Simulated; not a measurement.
# Na2B2F8, r2SCAN: a self-consistent calculation at fixed positions

Program: an electronic-structure code (development build), plane waves with its own PAW datasets. The cell is strained, with displaced atoms. It was generated, and needn't be a real material.

## Input

Lengths are in Å, energies in eV and positions fractional. Keys for the starting density, mixing and convergence are left out.

```yaml
crystal:
  lattice:
    - [3.393361, 3.10309, 0.024451]
    - [3.372752, -3.08059, 0.003277]
    - [-0.027544, -0.022965, -6.701758]
  atoms:
    - { symbol: Na, position: [0.680972, 0.356051, 0.743461] }
    - { symbol: Na, position: [0.363661, 0.666575, 0.260838] }
    - { symbol: B, position: [0.150631, 0.841844, 0.745037] }
    - { symbol: B, position: [0.855438, 0.159734, 0.278423] }
    - { symbol: F, position: [0.2834, 0.746261, 0.923503] }
    - { symbol: F, position: [0.684734, 0.27224, 0.419663] }
    - { symbol: F, position: [0.712859, 0.295381, 0.082494] }
    - { symbol: F, position: [0.282795, 0.701062, 0.566063] }
    - { symbol: F, position: [0.207819, 0.125171, 0.74683] }
    - { symbol: F, position: [0.808553, 0.876677, 0.249759] }
    - { symbol: F, position: [0.129569, 0.207255, 0.256528] }
    - { symbol: F, position: [0.847339, 0.807217, 0.742443] }
kpoints:
  mp_grid: { grid: [4, 4, 3], shift: [0.5, 0.0, 0.5] }
magnetization:
  spin_polarized: false
scf:
  occupations: { method: fermi_dirac, width: 0.0424 }
  lower_state_search: "off"
hamiltonian:
  pseudopotentials: { kind: paw }
  xc: r2scan
basis:
  ecutwfc: 500
```

## Result

- Free energy: -9782.1437 eV per cell, -815.1786 eV per atom (its zero depends on the PAW datasets)
- Energy extrapolated to zero smearing: -9782.1437 eV per cell
- Valence electrons: 80
- k-points at the start of the run: 24
- Spin: not polarised

Electrons near each atom are the smooth valence density's integral over a sphere (radii in Å: Na 1.40, B 1.15, F 0.96). The spheres may overlap, only waves up to 11 Å⁻¹ are summed, and the values aren't ionic charges.

| Atom | Electrons |
|---|---|
| Na 1 | 8.31 |
| Na 2 | 8.36 |
| B 3 | 6.05 |
| B 4 | 6.81 |
| F 5 | 6.88 |
| F 6 | 6.94 |
| F 7 | 6.81 |
| F 8 | 6.84 |
| F 9 | 6.91 |
| F 10 | 6.92 |
| F 11 | 6.93 |
| F 12 | 6.86 |

Long-wave Fourier components of the smooth valence density, as its integral over the cell times exp(-iG·r), in electrons:

| h k l | d, Å | Re | Im |
|---|---|---|---|
| 0 0 1 | 6.702 | -2.20 | -0.74 |
| 1 0 0 | 4.580 | -0.74 | 1.13 |
| 0 1 0 | 4.549 | 1.61 | 0.37 |
| 1 0 -1 | 3.800 | -2.44 | -0.65 |
| 0 1 -1 | 3.765 | 5.19 | 0.16 |
| 0 1 1 | 3.763 | -3.56 | 0.36 |
| 1 0 1 | 3.763 | 4.01 | 1.67 |
| 1 1 0 | 3.383 | 27.5 | -2.08 |
| 0 0 2 | 3.351 | -25.9 | 0.75 |
| 1 -1 0 | 3.092 | -5.68 | -0.52 |
| 1 1 -1 | 3.030 | -2.23 | -1.25 |
| 1 1 1 | 3.010 | 0.92 | -4.15 |
| 1 -1 -1 | 2.815 | -18.7 | -1.08 |
| 1 -1 1 | 2.800 | 17.4 | -1.88 |

This state isn't known to be the ground state.
